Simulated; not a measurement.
# Ga3Se4, Hartree-Fock: a self-consistent calculation at fixed positions

Program: an electronic-structure code (development build), plane waves with its own PAW datasets. The cell is a crystal's, with a point defect. It was generated, and needn't be a real material.

## Input

Lengths are in Å, energies in eV and positions fractional. Keys for the starting density, mixing and convergence are left out.

```yaml
crystal:
  lattice:
    - [3.73468, 0.017995, -0.021194]
    - [-1.851756, 3.188376, 0.032877]
    - [-0.089974, 0.10922, 15.548991]
  atoms:
    - { symbol: Ga, position: [0.302817, 0.679061, 0.898235] }
    - { symbol: Ga, position: [0.660176, 0.294514, 0.401564] }
    - { symbol: Ga, position: [0.297188, 0.640832, 0.605382] }
    - { symbol: Se, position: [0.308178, 0.639275, 0.180379] }
    - { symbol: Se, position: [0.678469, 0.354046, 0.68575] }
    - { symbol: Se, position: [0.309493, 0.716269, 0.317273] }
    - { symbol: Se, position: [0.585117, 0.33249, 0.830863] }
kpoints:
  mp_grid: { grid: [3, 4, 1], shift: [0, 0, 0] }
magnetization:
  spin_polarized: false
scf:
  occupations: { method: fermi_dirac, width: 0.1339 }
hamiltonian:
  pseudopotentials: { kind: paw }
  xc: hf
total_charge: 2
basis:
  ecutwfc: 420
```

## Result

The hybrid ran on the mesh above. Its free energy and density were then corrected to a 6×6×2 mesh, by adding the change that a PBE run showed between the two meshes.

- Free energy: -32962.6711 eV per cell, -4708.9530 eV per atom (its zero depends on the PAW datasets)
- Valence electrons: 101
- k-points at the start of the run: 7
- Spin: not polarised

Electrons near each atom are the smooth valence density's integral over a sphere (radii in Å: Ga 1.40, Se 1.40). The spheres may overlap, only waves up to 11 Å⁻¹ are summed, and the values aren't ionic charges.

| Atom | Electrons |
|---|---|
| Ga 1 | 11.90 |
| Ga 2 | 11.68 |
| Ga 3 | 11.68 |
| Se 4 | 14.70 |
| Se 5 | 15.25 |
| Se 6 | 15.28 |
| Se 7 | 15.27 |

Long-wave Fourier components of the smooth valence density, as its integral over the cell times exp(-iG·r), in electrons:

| h k l | d, Å | Re | Im |
|---|---|---|---|
| 0 0 1 | 15.547 | -8.48 | 7.62 |
| 0 0 2 | 7.774 | -27.2 | 12.7 |
| 0 0 3 | 5.182 | 2.76 | 12.1 |
| 0 0 4 | 3.887 | -35.0 | 8.24 |
| 1 0 0 | 3.239 | -33.6 | -14.8 |
| 1 -1 0 | 3.211 | -38.1 | 1.97 |
| 0 1 0 | 3.197 | -34.3 | 7.34 |
| 1 0 -1 | 3.172 | 18.9 | -1.40 |
| 1 0 1 | 3.169 | -16.8 | -13.9 |
| 1 -1 -1 | 3.155 | -13.5 | -0.22 |
| 0 1 1 | 3.140 | 21.1 | -1.07 |
| 1 -1 1 | 3.134 | 27.9 | 9.89 |
| 0 1 -1 | 3.123 | -18.0 | 13.1 |
| 0 0 5 | 3.109 | 4.69 | -4.46 |

This state isn't known to be the ground state.
